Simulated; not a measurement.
# ISnNi2S4, LDA: a self-consistent calculation at fixed positions

Program: an electronic-structure code (development build), plane waves with its own PAW datasets. The cell is a known structure type with other elements put in, at an estimated volume. It was generated, and needn't be a real material.

## Input

Lengths are in Å, energies in eV and positions fractional. Keys for the starting density, mixing and convergence are left out.

```yaml
crystal:
  lattice:
    - [0.0, 5.69799066, 0.0]
    - [5.69799066, 0.0, 0.0]
    - [2.84899533, 2.84899533, -5.54501778]
  atoms:
    - { symbol: I, position: [0.0, 0.0, 0.0] }
    - { symbol: Sn, position: [0.5, 0.5, 0.0] }
    - { symbol: Ni, position: [0.25, 0.75, 0.5] }
    - { symbol: Ni, position: [0.75, 0.25, 0.5] }
    - { symbol: S, position: [0.60342, 0.60342, 0.27356] }
    - { symbol: S, position: [0.39658, 0.87698, 0.72644] }
    - { symbol: S, position: [0.12302, 0.12302, 0.27356] }
    - { symbol: S, position: [0.87698, 0.39658, 0.72644] }
kpoints:
  mp_grid: { grid: [4, 4, 3], shift: [0.5, 0.5, 0.5] }
magnetization:
  spin_polarized: false
scf:
  occupations: { method: fermi_dirac }
  lower_state_search: "off"
hamiltonian:
  pseudopotentials: { kind: paw }
  xc: lda
basis:
  ecutwfc: 420
```

## Result

- Free energy: -28258.2589 eV per cell, -3532.2824 eV per atom (its zero depends on the PAW datasets)
- Energy extrapolated to zero smearing: -28258.1400 eV per cell
- Valence electrons: 91
- k-points at the start of the run: 16
- Spin: not polarised

Electrons near each atom are the smooth valence density's integral over a sphere (radii in Å: I 1.40, Sn 1.40, Ni 1.38, S 1.32). The spheres may overlap, only waves up to 11 Å⁻¹ are summed, and the values aren't ionic charges.

| Atom | Electrons |
|---|---|
| I 1 | 15.07 |
| Sn 2 | 12.36 |
| Ni 3 | 17.47 |
| Ni 4 | 17.47 |
| S 5 | 5.32 |
| S 6 | 5.32 |
| S 7 | 5.32 |
| S 8 | 5.32 |

Long-wave Fourier components of the smooth valence density, as its integral over the cell times exp(-iG·r), in electrons:

| h k l | d, Å | Re | Im |
|---|---|---|---|
| 0 0 1 | 5.545 | -9.98 | 0.00 |
| 0 1 0 | 5.068 | 1.88 | 0.00 |
| 0 1 1 | 5.068 | 1.88 | 0.00 |
| 1 0 0 | 5.068 | 1.88 | 0.00 |
| 1 0 1 | 5.068 | 1.88 | 0.00 |
| 1 1 1 | 4.029 | -8.16 | 0.00 |
| 1 -1 0 | 4.029 | -8.16 | 0.00 |
| 1 1 0 | 3.260 | 47.6 | -11.6 |
| 1 1 2 | 3.260 | 47.6 | 11.6 |
| 1 -1 1 | 3.260 | 47.6 | -11.6 |
| 1 -1 -1 | 3.260 | 47.6 | 11.6 |
| 0 1 2 | 3.101 | 2.59 | 0.00 |
| 0 1 -1 | 3.101 | 2.59 | 0.00 |
| 1 0 2 | 3.101 | 2.59 | 0.00 |

This state isn't known to be the ground state.
